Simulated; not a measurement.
# N2Tb4Se3, PBE +U: a self-consistent calculation at fixed positions

Program: an electronic-structure code (development build), plane waves with its own PAW datasets. The cell is a known structure type with other elements put in, at an estimated volume. It was generated, and needn't be a real material.

## Input

Lengths are in Å, energies in eV and positions fractional. Keys for the starting density, mixing and convergence are left out.

```yaml
crystal:
  lattice:
    - [0.0, 3.95655995, 0.0]
    - [6.65896728, -1.97827948, 0.0]
    - [0.162751, 1.97827948, -7.88354326]
  atoms:
    - { symbol: "N", position: [0.2874, 0.9347, 0.3599] }
    - { symbol: "N", position: [0.7126, 0.0653, 0.6401] }
    - { symbol: Tb, position: [0.2943, 0.73032, 0.14172] }
    - { symbol: Tb, position: [0.7057, 0.26968, 0.85828] }
    - { symbol: Se, position: [0.389, 0.5587, 0.7807] }
    - { symbol: Se, position: [0.611, 0.4413, 0.2193] }
    - { symbol: Se, position: [0.0, 0.0, 0.0] }
    - { symbol: Tb, position: [0.10692, 0.86064, 0.6468] }
    - { symbol: Tb, position: [0.89308, 0.13936, 0.3532] }
kpoints:
  mp_grid: { grid: [5, 3, 3], shift: [0.0, 0.0, 0.5] }
magnetization:
  spin_polarized: true
scf:
  occupations: { method: fermi_dirac, width: 0.0709 }
hamiltonian:
  pseudopotentials: { kind: paw }
  xc: pbe
  hubbard:
    projectors: all-electron-ortho-atomic
    sites: [{ species: Tb, l: f, u: 3.57, j: 0.41 }]
basis:
  ecutwfc: 420
```

## Result

- Free energy: -56965.0931 eV per cell, -6329.4548 eV per atom (its zero depends on the PAW datasets)
- Energy extrapolated to zero smearing: -56965.0931 eV per cell
- Valence electrons: 134
- k-points at the start of the run: 23 (the crystal's symmetry wasn't imposed)
- Spin: collinear
- Total spin moment of the cell: about 0.0 μB

Electrons near each atom are the smooth valence density's integral over a sphere (radii in Å: N 1.02, Tb 1.40, Se 1.40). The spheres may overlap, only waves up to 11 Å⁻¹ are summed, and the values aren't ionic charges. The spin moments are the program's own, from other spheres that don't overlap.

| Atom | Electrons | Spin moment, μB |
|---|---|---|
| N 1 | 4.83 | 0.01 |
| N 2 | 4.83 | -0.01 |
| Tb 3 | 16.79 | -5.83 |
| Tb 4 | 16.79 | 5.83 |
| Se 5 | 15.15 | -0.01 |
| Se 6 | 15.15 | 0.01 |
| Se 7 | 15.22 | 0.00 |
| Tb 8 | 16.76 | -5.87 |
| Tb 9 | 16.76 | 5.87 |

Long-wave Fourier components of the smooth valence density, as its integral over the cell times exp(-iG·r), in electrons:

| h k l | d, Å | Re | Im |
|---|---|---|---|
| 0 0 1 | 7.883 | 15.5 | 0.00 |
| 0 1 0 | 6.657 | 13.3 | 0.00 |
| 0 1 1 | 5.139 | -12.9 | 0.00 |
| 0 1 -1 | 5.035 | -8.69 | 0.00 |
| 0 0 2 | 3.942 | -25.6 | 0.00 |
| 1 0 1 | 3.692 | -4.35 | 0.00 |
| 1 -1 0 | 3.692 | -4.35 | 0.00 |
| 1 0 0 | 3.683 | 4.84 | 0.00 |
| 1 -1 1 | 3.683 | 4.84 | 0.00 |
| 0 1 2 | 3.423 | 64.0 | 0.00 |
| 0 1 -2 | 3.362 | -9.38 | 0.00 |
| 0 2 0 | 3.329 | 5.80 | 0.00 |
| 0 2 1 | 3.090 | -4.79 | 0.00 |
| 1 -1 -1 | 3.084 | -0.26 | 0.00 |

This state isn't known to be the ground state. An open f shell has many self-consistent states, and a run often ends in a higher one.
